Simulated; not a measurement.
# O6Sr2CuCa, PBE +U: a self-consistent calculation at fixed positions

Program: an electronic-structure code (development build), plane waves with its own PAW datasets. The cell is a slab in vacuum. It was generated, and needn't be a real material.

## Input

Lengths are in Å, energies in eV and positions fractional. Keys for the starting density, mixing and convergence are left out.

```yaml
crystal:
  lattice:
    - [5.939966, 0.0, 0.0]
    - [2.643455, -5.023855, 0.0]
    - [0.0, 0.0, 15.428027]
  atoms:
    - { symbol: O, position: [0.660094, 0.111534, 0.101397] }
    - { symbol: O, position: [0.889029, 0.516095, 0.274771] }
    - { symbol: Sr, position: [0.888057, 0.017152, 0.265637] }
    - { symbol: Sr, position: [0.592984, 0.67065, 0.104276] }
    - { symbol: O, position: [0.105816, 0.115797, 0.116671] }
    - { symbol: O, position: [0.079113, 0.619649, 0.104472] }
    - { symbol: O, position: [0.386472, 0.539953, 0.249633] }
    - { symbol: O, position: [0.432631, 0.043016, 0.275784] }
    - { symbol: Cu, position: [0.265873, 0.294569, 0.18142], spin: 1.0 }
    - { symbol: Ca, position: [0.955085, 0.959082, 0.039363] }
kpoints:
  mp_grid: { grid: [4, 4, 1], shift: [0.5, 0.0, 0.0] }
magnetization:
  spin_polarized: true
scf:
  occupations: { method: fermi_dirac }
hamiltonian:
  pseudopotentials: { kind: paw }
  xc: pbe
  hubbard:
    projectors: atomic
    sites:
      - { species: Cu, l: d, u_eff: 6.65 }
      - { species: O, l: p, u_eff: 2.64 }
basis:
  ecutwfc: 420
```

## Result

- Free energy: -18924.3919 eV per cell, -1892.4392 eV per atom (its zero depends on the PAW datasets)
- Energy extrapolated to zero smearing: -18924.3482 eV per cell
- Valence electrons: 85
- k-points at the start of the run: 8
- Spin: collinear
- Total spin moment of the cell: about 3.2 μB

Electrons near each atom are the smooth valence density's integral over a sphere (radii in Å: O 0.95, Sr 1.40, Cu 1.40, Ca 1.40). The spheres may overlap, only waves up to 11 Å⁻¹ are summed, and the values aren't ionic charges. The spin moments are the program's own, from other spheres that don't overlap.

| Atom | Electrons | Spin moment, μB |
|---|---|---|
| O 1 | 5.68 | 0.06 |
| O 2 | 5.34 | 0.91 |
| Sr 3 | 7.90 | -0.01 |
| Sr 4 | 7.92 | 0.00 |
| O 5 | 5.63 | -0.04 |
| O 6 | 5.57 | -0.18 |
| O 7 | 5.32 | 0.95 |
| O 8 | 5.35 | 0.87 |
| Cu 9 | 18.72 | 0.32 |
| Ca 10 | 9.70 | 0.00 |

Long-wave Fourier components of the smooth valence density, as its integral over the cell times exp(-iG·r), in electrons:

| h k l | d, Å | Re | Im |
|---|---|---|---|
| 0 0 1 | 15.428 | 35.9 | -64.0 |
| 0 0 2 | 7.714 | -23.2 | -38.3 |
| 1 0 0 | 5.257 | 6.87 | -9.85 |
| 0 0 3 | 5.143 | -13.5 | -0.53 |
| 0 1 0 | 5.024 | 5.30 | -12.0 |
| 1 0 1 | 4.976 | -4.89 | -4.83 |
| 1 0 -1 | 4.976 | 17.4 | -1.97 |
| 1 1 0 | 4.966 | -9.16 | 11.1 |
| 0 1 1 | 4.777 | -7.64 | -2.46 |
| 0 1 -1 | 4.777 | 18.3 | -2.93 |
| 1 1 1 | 4.727 | 7.94 | 18.1 |
| 1 1 -1 | 4.727 | -7.22 | -6.15 |
| 1 0 2 | 4.344 | -4.02 | 9.30 |
| 1 0 -2 | 4.344 | 16.8 | 13.8 |

This state isn't known to be the ground state.
